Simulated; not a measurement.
# La2As4Cu2, a composed functional: a self-consistent calculation at fixed positions

Program: an electronic-structure code (development build), plane waves with its own PAW datasets. The cell is a known structure type with other elements put in, at an estimated volume. It was generated, and needn't be a real material.

## Input

Lengths are in Å, energies in eV and positions fractional. Keys for the starting density, mixing and convergence are left out.

```yaml
crystal:
  lattice:
    - [4.031897, 0.0, 0.0]
    - [0.0, 4.031897, 0.0]
    - [0.0, 0.0, 10.225267]
  atoms:
    - { symbol: La, position: [0.25, 0.25, 0.23673] }
    - { symbol: La, position: [0.75, 0.75, 0.76327] }
    - { symbol: As, position: [0.75, 0.25, 0.0] }
    - { symbol: As, position: [0.25, 0.75, 0.0] }
    - { symbol: As, position: [0.75, 0.75, 0.33681] }
    - { symbol: As, position: [0.25, 0.25, 0.66319] }
    - { symbol: Cu, position: [0.75, 0.25, 0.5] }
    - { symbol: Cu, position: [0.25, 0.75, 0.5] }
kpoints:
  mp_grid: { grid: [3, 3, 1], shift: [0, 0, 0] }
magnetization:
  spin_polarized: false
scf:
  occupations: { method: fermi_dirac }
hamiltonian:
  pseudopotentials: { kind: paw }
  xc: { preset: r2scan0, exx: 0.29 }
basis:
  ecutwfc: 500
```

## Result

The hybrid ran on the mesh above. Its free energy and density were then corrected to a 5×5×2 mesh, by adding the change that an r2SCAN run showed between the two meshes.

- Free energy: -45249.2080 eV per cell, -5656.1510 eV per atom (its zero depends on the PAW datasets)
- Valence electrons: 120
- k-points at the start of the run: 3
- Spin: not polarised

Electrons near each atom are the smooth valence density's integral over a sphere (radii in Å: La 1.40, As 1.40, Cu 1.40). The spheres may overlap, only waves up to 11 Å⁻¹ are summed, and the values aren't ionic charges.

| Atom | Electrons |
|---|---|
| La 1 | 8.17 |
| La 2 | 8.17 |
| As 3 | 13.97 |
| As 4 | 13.97 |
| As 5 | 14.31 |
| As 6 | 14.31 |
| Cu 7 | 18.46 |
| Cu 8 | 18.46 |

Long-wave Fourier components of the smooth valence density, as its integral over the cell times exp(-iG·r), in electrons:

| h k l | d, Å | Re | Im |
|---|---|---|---|
| 0 0 1 | 10.225 | -21.6 | 0.00 |
| 0 0 2 | 5.113 | 33.5 | 0.00 |
| 0 1 1 | 3.751 | 8.84 | 0.00 |
| 0 1 -1 | 3.751 | -8.84 | 0.00 |
| 1 0 1 | 3.751 | 8.84 | 0.00 |
| 1 0 -1 | 3.751 | -8.84 | 0.00 |
| 0 0 3 | 3.408 | 10.1 | 0.00 |
| 0 1 2 | 3.166 | -20.0 | 0.00 |
| 0 1 -2 | 3.166 | 20.0 | 0.00 |
| 1 0 2 | 3.166 | -20.0 | 0.00 |
| 1 0 -2 | 3.166 | 20.0 | 0.00 |
| 1 1 0 | 2.851 | 21.5 | 0.00 |
| 1 -1 0 | 2.851 | -21.5 | 0.00 |
| 1 1 1 | 2.746 | 0.10 | 0.00 |

This state isn't known to be the ground state.
